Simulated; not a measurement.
# CuC2N2S2, PBE +U: a self-consistent calculation at fixed positions

Program: an electronic-structure code (development build), plane waves with its own PAW datasets. The cell is strained, with displaced atoms. It was generated, and needn't be a real material. It carries a charge of -1 e.

## Input

Lengths are in Å, energies in eV and positions fractional. Keys for the starting density, mixing and convergence are left out.

```yaml
crystal:
  lattice:
    - [4.002741, -0.014151, -0.000741]
    - [1.678574, 5.261647, 0.022558]
    - [0.527683, 1.146543, 6.069026]
  atoms:
    - { symbol: Cu, position: [0.000654, 0.003778, 0.994678] }
    - { symbol: C, position: [0.215792, 0.519495, 0.794596] }
    - { symbol: C, position: [0.763178, 0.477142, 0.221895] }
    - { symbol: "N", position: [0.830983, 0.279861, 0.156976] }
    - { symbol: "N", position: [0.139589, 0.722278, 0.844554] }
    - { symbol: S, position: [0.3211, 0.225808, 0.709366] }
    - { symbol: S, position: [0.688064, 0.763193, 0.280572] }
kpoints:
  mp_grid: { grid: [5, 4, 3], shift: [0.5, 0.0, 0.5] }
magnetization:
  spin_polarized: true
scf:
  occupations: { method: fermi_dirac, width: 0.1227 }
hamiltonian:
  pseudopotentials: { kind: paw }
  xc: pbe
  hubbard:
    projectors: all-electron-ortho-atomic
    sites: [{ species: Cu, l: d, u_eff: 1.46 }]
    double_counting: amf
total_charge: -1
basis:
  ecutwfc: 420
```

## Result

- Free energy: -9693.3206 eV per cell, -1384.7601 eV per atom (its zero depends on the PAW datasets)
- Energy extrapolated to zero smearing: -9693.3205 eV per cell
- Valence electrons: 50
- k-points at the start of the run: 31
- Spin: collinear, with every site's spin moment under 0.01 μB

Electrons near each atom are the smooth valence density's integral over a sphere (radii in Å: Cu 1.40, C 1.06, N 1.02, S 1.32). The spheres may overlap, only waves up to 11 Å⁻¹ are summed, and the values aren't ionic charges.

| Atom | Electrons |
|---|---|
| Cu 1 | 18.95 |
| C 2 | 4.78 |
| C 3 | 4.86 |
| N 4 | 5.37 |
| N 5 | 5.42 |
| S 6 | 5.58 |
| S 7 | 5.76 |

Eigenvalues of the Hubbard occupation matrices (spin up; spin down):

- Cu 1 3d: 0.94 0.97 0.97 0.99 1.00; 0.94 0.97 0.97 0.99 1.00

Long-wave Fourier components of the smooth valence density, as the integral over the cell of the density times exp(-iG·r), in electrons:

| h k l | d, Å | Re | Im |
|---|---|---|---|
| 0 0 1 | 6.064 | 22.0 | 0.40 |
| 0 1 0 | 5.171 | 10.2 | -0.45 |
| 0 1 1 | 4.366 | 14.6 | 0.86 |
| 1 0 0 | 3.817 | 18.3 | 0.52 |
| 1 1 0 | 3.613 | 14.6 | -0.03 |
| 0 1 -1 | 3.610 | 13.9 | -0.97 |
| 1 1 1 | 3.341 | 8.46 | -0.16 |
| 1 0 1 | 3.265 | 32.8 | 1.17 |
| 1 0 -1 | 3.196 | 3.36 | -1.06 |
| 0 0 2 | 3.032 | 3.28 | 1.13 |
| 1 1 -1 | 2.911 | 27.4 | 0.15 |
| 0 1 2 | 2.864 | 9.69 | 0.17 |
| 1 -1 0 | 2.717 | 10.9 | -0.60 |
| 0 2 0 | 2.586 | 7.54 | -0.79 |

This state isn't known to be the ground state.
